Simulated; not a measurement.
# SmPb, HSE06: a self-consistent calculation at fixed positions

Program: an electronic-structure code (development build), plane waves with its own PAW datasets. The cell is a known structure type with other elements put in, at an estimated volume. It was generated, and needn't be a real material.

## Input

Lengths are in Å, energies in eV and positions fractional. Keys for the starting density, mixing and convergence are left out.

```yaml
crystal:
  lattice:
    - [0.0, 3.21887346, 3.21887346]
    - [3.21887346, 0.0, 3.21887346]
    - [3.21887346, 3.21887346, 0.0]
  atoms:
    - { symbol: Sm, position: [0.5, 0.5, 0.5], spin: 5.0 }
    - { symbol: Pb, position: [0.0, 0.0, 0.0] }
kpoints:
  mp_grid: { grid: [5, 5, 5], shift: [0, 0, 0] }
magnetization:
  spin_polarized: true
scf:
  occupations: { method: fermi_dirac, width: 0.0141 }
hamiltonian:
  pseudopotentials: { kind: paw }
  xc: hse06
basis:
  ecutwfc: 420
```

## Result

- Free energy: -20157.0741 eV per cell, -10078.5371 eV per atom (its zero depends on the PAW datasets)
- Energy extrapolated to zero smearing: -20157.0737 eV per cell
- Valence electrons: 30
- k-points at the start of the run: 10
- Spin: collinear
- Total spin moment of the cell: about 5.3 μB

Electrons near each atom are the smooth valence density's integral over a sphere (radii in Å: Sm 1.40, Pb 1.40). The spheres may overlap, only waves up to 11 Å⁻¹ are summed, and the values aren't ionic charges. The spin moments are the program's own, from other spheres that don't overlap.

| Atom | Electrons | Spin moment, μB |
|---|---|---|
| Sm 1 | 13.56 | 5.27 |
| Pb 2 | 12.19 | 0.01 |

Long-wave Fourier components of the smooth valence density, as its integral over the cell times exp(-iG·r), in electrons:

| h k l | d, Å | Re | Im |
|---|---|---|---|
| 0 0 1 | 3.717 | -1.12 | 0.00 |
| 0 1 0 | 3.717 | -1.12 | 0.00 |
| 1 0 0 | 3.717 | -1.12 | 0.00 |
| 1 1 1 | 3.717 | -1.12 | 0.00 |
| 0 1 1 | 3.219 | 17.1 | 0.00 |
| 1 0 1 | 3.219 | 17.1 | 0.00 |
| 1 1 0 | 3.219 | 17.1 | 0.00 |
| 0 1 -1 | 2.276 | 11.5 | 0.00 |
| 1 0 -1 | 2.276 | 11.5 | 0.00 |
| 1 1 2 | 2.276 | 11.5 | 0.00 |
| 1 2 1 | 2.276 | 11.5 | 0.00 |
| 1 -1 0 | 2.276 | 11.5 | 0.00 |
| 2 1 1 | 2.276 | 11.5 | 0.00 |
| 0 1 2 | 1.941 | -0.88 | 0.00 |

This state isn't known to be the ground state. A hybrid can settle in a wrong state on a partly filled d or f shell, so these values are doubtful.
